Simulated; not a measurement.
# O12Ni2Sr4Mo2, PBE +U: a self-consistent calculation at fixed positions

Program: an electronic-structure code (development build), plane waves with its own PAW datasets. The cell matches entry 1541624 of the Crystallography Open Database, at 1.048 times its volume per atom.

## Input

Lengths are in Å, energies in eV and positions fractional. Keys for the starting density, mixing and convergence are left out.

```yaml
crystal:
  lattice:
    - [4.00163821, 4.00163821, 8.00327643]
    - [8.00327643, 4.00163821, 4.00163821]
    - [4.00163821, 8.00327643, 4.00163821]
  atoms:
    - { symbol: O, position: [0.375, 0.875, 0.375] }
    - { symbol: O, position: [0.875, 0.375, 0.875] }
    - { symbol: O, position: [0.375, 0.375, 0.875] }
    - { symbol: O, position: [0.875, 0.875, 0.375] }
    - { symbol: O, position: [0.125, 0.625, 0.125] }
    - { symbol: O, position: [0.625, 0.125, 0.625] }
    - { symbol: O, position: [0.125, 0.125, 0.625] }
    - { symbol: O, position: [0.625, 0.625, 0.125] }
    - { symbol: O, position: [0.375, 0.875, 0.875] }
    - { symbol: O, position: [0.875, 0.375, 0.375] }
    - { symbol: O, position: [0.125, 0.625, 0.625] }
    - { symbol: O, position: [0.625, 0.125, 0.125] }
    - { symbol: Ni, position: [0.25, 0.25, 0.25] }
    - { symbol: Ni, position: [0.75, 0.75, 0.75] }
    - { symbol: Sr, position: [0.125, 0.125, 0.125] }
    - { symbol: Sr, position: [0.625, 0.625, 0.625] }
    - { symbol: Sr, position: [0.375, 0.375, 0.375] }
    - { symbol: Sr, position: [0.875, 0.875, 0.875] }
    - { symbol: Mo, position: [0.0, 0.0, 0.0] }
    - { symbol: Mo, position: [0.5, 0.5, 0.5] }
kpoints:
  mp_grid: { grid: [4, 4, 4], shift: [0.0, 0.0, 0.0] }
magnetization:
  spin_polarized: true
scf:
  occupations: { method: fermi_dirac }
hamiltonian:
  pseudopotentials: { kind: paw }
  xc: pbe
  hubbard:
    projectors: all-electron-ortho-atomic
    sites: [{ species: Ni, l: d, u_eff: 2.96 }]
basis:
  ecutwfc: 420
```

## Result

- Free energy: -42589.7034 eV per cell, -2129.4852 eV per atom (its zero depends on the PAW datasets)
- Energy extrapolated to zero smearing: -42589.7030 eV per cell
- Valence electrons: 176
- k-points at the start of the run: 36 (the crystal's symmetry wasn't imposed)
- Spin: collinear
- Total spin moment of the cell: about 0.0 μB

Electrons near each atom are the smooth valence density's integral over a sphere (radii in Å: O 0.95, Ni 1.38, Sr 1.40, Mo 1.40). The spheres may overlap, only waves up to 11 Å⁻¹ are summed, and the values aren't ionic charges. The spin moments are the program's own, from other spheres that don't overlap.

| Atom | Electrons | Spin moment, μB |
|---|---|---|
| O 1 | 5.68 | -0.04 |
| O 2 | 5.68 | 0.04 |
| O 3 | 5.68 | -0.04 |
| O 4 | 5.68 | 0.04 |
| O 5 | 5.68 | -0.04 |
| O 6 | 5.68 | 0.04 |
| O 7 | 5.68 | -0.04 |
| O 8 | 5.68 | 0.04 |
| O 9 | 5.68 | 0.04 |
| O 10 | 5.68 | -0.04 |
| O 11 | 5.68 | 0.04 |
| O 12 | 5.68 | -0.04 |
| Ni 13 | 17.99 | -1.61 |
| Ni 14 | 17.99 | 1.61 |
| Sr 15 | 7.98 | 0.00 |
| Sr 16 | 7.98 | 0.00 |
| Sr 17 | 7.98 | 0.00 |
| Sr 18 | 7.98 | 0.00 |
| Mo 19 | 13.09 | 0.00 |
| Mo 20 | 13.09 | 0.00 |

Long-wave Fourier components of the smooth valence density, as its integral over the cell times exp(-iG·r), in electrons:

| h k l | d, Å | Re | Im |
|---|---|---|---|
| 0 1 1 | 4.621 | -10.6 | 0.00 |
| 1 0 1 | 4.621 | -10.6 | 0.00 |
| 1 1 0 | 4.621 | -10.6 | 0.00 |
| 2 2 2 | 4.621 | -10.6 | 0.00 |
| 1 1 2 | 4.002 | 45.1 | 0.00 |
| 1 2 1 | 4.002 | 45.1 | 0.00 |
| 2 1 1 | 4.002 | 45.1 | 0.00 |
| 0 1 -1 | 2.830 | 40.0 | 0.00 |
| 1 0 -1 | 2.830 | 40.0 | 0.00 |
| 1 -1 0 | 2.830 | 40.0 | 0.00 |
| 3 2 3 | 2.830 | 40.0 | 0.00 |
| 2 3 3 | 2.830 | 40.0 | 0.00 |
| 3 3 2 | 2.830 | 40.0 | 0.00 |
| 0 0 2 | 2.413 | -12.4 | 0.00 |

This state isn't known to be the ground state.
